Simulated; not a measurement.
# Cd2O2Cl2H2, PBE: a self-consistent calculation at fixed positions

Program: an electronic-structure code (development build), plane waves with its own PAW datasets. The cell matches entry 1520991 of the Crystallography Open Database, at 0.992 times its volume per atom.

## Input

Lengths are in Å, energies in eV and positions fractional. Keys for the starting density, mixing and convergence are left out.

```yaml
crystal:
  lattice:
    - [3.655184, 0.0, 0.0]
    - [-1.827592, 3.165482, 0.0]
    - [0.0, 0.0, 10.203656]
  atoms:
    - { symbol: Cd, position: [0.3333, 0.6667, 0.00791] }
    - { symbol: Cd, position: [0.6666, 0.3333, 0.50791] }
    - { symbol: O, position: [0.0, 0.0, 0.0892] }
    - { symbol: O, position: [0.0, 0.0, 0.5892] }
    - { symbol: Cl, position: [0.3333, 0.6667, 0.3433] }
    - { symbol: Cl, position: [0.6666, 0.3333, 0.8433] }
    - { symbol: H, position: [0.0, 0.0, 0.18] }
    - { symbol: H, position: [0.0, 0.0, 0.68] }
kpoints:
  mp_grid: { grid: [6, 6, 2], shift: [0.0, 0.0, 0.5] }
magnetization:
  spin_polarized: false
scf:
  occupations: { method: cold, width: 0.1003 }
  lower_state_search: "off"
hamiltonian:
  pseudopotentials: { kind: paw }
  xc: pbe
basis:
  ecutwfc: 420
```

## Result

- Free energy: -19838.1499 eV per cell, -2479.7687 eV per atom (its zero depends on the PAW datasets)
- Energy extrapolated to zero smearing: -19838.1499 eV per cell
- Valence electrons: 68
- k-points at the start of the run: 21
- Spin: not polarised

Electrons near each atom are the smooth valence density's integral over a sphere (radii in Å: Cd 1.40, O 0.95, Cl 1.28, H 0.66). The spheres may overlap, only waves up to 11 Å⁻¹ are summed, and the values aren't ionic charges.

| Atom | Electrons |
|---|---|
| Cd 1 | 18.65 |
| Cd 2 | 18.65 |
| O 3 | 5.86 |
| O 4 | 5.86 |
| Cl 5 | 6.24 |
| Cl 6 | 6.24 |
| H 7 | 1.17 |
| H 8 | 1.17 |

Long-wave Fourier components of the smooth valence density, as its integral over the cell times exp(-iG·r), in electrons:

| h k l | d, Å | Re | Im |
|---|---|---|---|
| 0 0 2 | 5.102 | 33.4 | -4.16 |
| 1 0 0 | 3.166 | -7.31 | -0.01 |
| 1 -1 0 | 3.166 | -7.31 | -0.01 |
| 0 1 0 | 3.166 | -7.30 | 0.00 |
| 1 0 1 | 3.023 | -6.28 | -20.0 |
| 1 0 -1 | 3.023 | 6.30 | -19.9 |
| 1 -1 1 | 3.023 | 6.28 | 20.0 |
| 1 -1 -1 | 3.023 | -6.30 | 19.9 |
| 0 1 1 | 3.023 | 6.29 | 20.0 |
| 0 1 -1 | 3.023 | -6.29 | 20.0 |
| 1 0 2 | 2.690 | -8.20 | -9.78 |
| 1 0 -2 | 2.690 | -8.20 | 9.78 |
| 1 -1 2 | 2.690 | -8.20 | -9.78 |
| 1 -1 -2 | 2.690 | -8.20 | 9.78 |

This state isn't known to be the ground state.
